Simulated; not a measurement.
# MgN2Be2, r2SCAN: a self-consistent calculation at fixed positions

Program: an electronic-structure code (development build), plane waves with its own PAW datasets. The cell is strained, with displaced atoms. It was generated, and needn't be a real material.

## Input

Lengths are in Å, energies in eV and positions fractional. Keys for the starting density, mixing and convergence are left out.

```yaml
crystal:
  lattice:
    - [1.457109, 2.493139, 0.00216]
    - [-1.464923, 2.497651, -0.011423]
    - [0.023386, -0.009208, 5.01505]
  atoms:
    - { symbol: Mg, position: [0.997797, 0.006106, 0.001201] }
    - { symbol: "N", position: [0.326297, 0.328384, 0.265812] }
    - { symbol: "N", position: [0.685917, 0.650649, 0.720371] }
    - { symbol: Be, position: [0.30639, 0.333067, 0.633047] }
    - { symbol: Be, position: [0.680027, 0.65529, 0.372492] }
kpoints:
  mp_grid: { grid: [7, 7, 4], shift: [0.5, 0.5, 0.0] }
magnetization:
  spin_polarized: false
scf:
  occupations: { method: fermi_dirac }
  lower_state_search: "off"
hamiltonian:
  pseudopotentials: { kind: paw }
  xc: r2scan
basis:
  ecutwfc: 500
```

## Result

- Free energy: -2888.5938 eV per cell, -577.7188 eV per atom (its zero depends on the PAW datasets)
- Energy extrapolated to zero smearing: -2888.5938 eV per cell
- Valence electrons: 24
- k-points at the start of the run: 99
- Spin: not polarised

Electrons near each atom are the smooth valence density's integral over a sphere (radii in Å: Mg 1.40, N 1.02, Be 1.31). The spheres may overlap, only waves up to 11 Å⁻¹ are summed, and the values aren't ionic charges.

| Atom | Electrons |
|---|---|
| Mg 1 | 9.86 |
| N 2 | 5.21 |
| N 3 | 5.25 |
| Be 4 | 3.82 |
| Be 5 | 3.79 |

Long-wave Fourier components of the smooth valence density, as the integral over the cell of the density times exp(-iG·r), in electrons:

| h k l | d, Å | Re | Im |
|---|---|---|---|
| 0 0 1 | 5.015 | 5.55 | -0.10 |
| 0 1 0 | 2.525 | 2.97 | -0.48 |
| 1 0 0 | 2.518 | 3.73 | 0.19 |
| 0 0 2 | 2.507 | 0.69 | -0.62 |
| 1 1 0 | 2.495 | 2.89 | -0.29 |
| 0 1 -1 | 2.264 | 10.9 | -0.09 |
| 1 0 1 | 2.256 | 2.22 | 0.02 |
| 0 1 1 | 2.246 | 2.66 | -0.73 |
| 1 0 -1 | 2.245 | 11.0 | -0.30 |
| 1 1 -1 | 2.237 | 2.70 | 0.01 |
| 1 1 1 | 2.231 | 10.8 | 0.13 |
| 0 1 -2 | 1.788 | 6.31 | -0.15 |
| 1 0 2 | 1.782 | 7.47 | 0.09 |
| 1 1 -2 | 1.772 | 7.75 | -0.21 |

This state isn't known to be the ground state.
